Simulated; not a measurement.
# I2Hg6, r2SCAN: a self-consistent calculation at fixed positions

Program: an electronic-structure code (development build), plane waves with its own PAW datasets. The cell is a known structure type with other elements put in, at an estimated volume. It was generated, and needn't be a real material.

## Input

Lengths are in Å, energies in eV and positions fractional. Keys for the starting density, mixing and convergence are left out.

```yaml
crystal:
  lattice:
    - [3.456594, 5.986993, 0.0]
    - [-3.456594, 5.986993, 0.0]
    - [0.0, 0.0, 5.147106]
  atoms:
    - { symbol: I, position: [0.3333, 0.3334, 0.25] }
    - { symbol: I, position: [0.6666, 0.6667, 0.75] }
    - { symbol: Hg, position: [0.833, 0.833, 0.25] }
    - { symbol: Hg, position: [0.167, 0.666, 0.75] }
    - { symbol: Hg, position: [0.334, 0.833, 0.25] }
    - { symbol: Hg, position: [0.167, 0.167, 0.75] }
    - { symbol: Hg, position: [0.833, 0.334, 0.25] }
    - { symbol: Hg, position: [0.666, 0.167, 0.75] }
kpoints:
  mp_grid: { grid: [3, 3, 4], shift: [0.0, 0.0, 0.5] }
magnetization:
  spin_polarized: false
scf:
  occupations: { method: fermi_dirac }
  lower_state_search: "off"
hamiltonian:
  pseudopotentials: { kind: paw }
  xc: r2scan
basis:
  ecutwfc: 500
```

## Result

- Free energy: -98022.4658 eV per cell, -12252.8082 eV per atom (its zero depends on the PAW datasets)
- Energy extrapolated to zero smearing: -98022.4506 eV per cell
- Valence electrons: 154
- k-points at the start of the run: 8
- Spin: not polarised

Electrons near each atom are the smooth valence density's integral over a sphere (radii in Å: I 1.40, Hg 1.40). The spheres may overlap, only waves up to 11 Å⁻¹ are summed, and the values aren't ionic charges.

| Atom | Electrons |
|---|---|
| I 1 | 15.05 |
| I 2 | 15.05 |
| Hg 3 | 18.52 |
| Hg 4 | 18.52 |
| Hg 5 | 18.52 |
| Hg 6 | 18.52 |
| Hg 7 | 18.52 |
| Hg 8 | 18.52 |

Long-wave Fourier components of the smooth valence density, as its integral over the cell times exp(-iG·r), in electrons:

| h k l | d, Å | Re | Im |
|---|---|---|---|
| 0 1 0 | 5.987 | 2.71 | 0.00 |
| 1 0 0 | 5.987 | 2.71 | 0.00 |
| 1 1 0 | 5.987 | 2.72 | 0.00 |
| 0 1 1 | 3.903 | 4.86 | 0.01 |
| 0 1 -1 | 3.903 | -4.86 | -0.01 |
| 1 0 1 | 3.903 | 4.86 | -0.01 |
| 1 0 -1 | 3.903 | -4.86 | 0.01 |
| 1 1 1 | 3.903 | -4.85 | 0.00 |
| 1 1 -1 | 3.903 | 4.85 | 0.00 |
| 1 -1 0 | 3.457 | -5.31 | 0.01 |
| 1 2 0 | 3.457 | -5.31 | -0.01 |
| 2 1 0 | 3.457 | -5.31 | 0.01 |
| 0 2 0 | 2.994 | -47.6 | 0.01 |
| 2 0 0 | 2.994 | -47.6 | -0.01 |

This state isn't known to be the ground state.
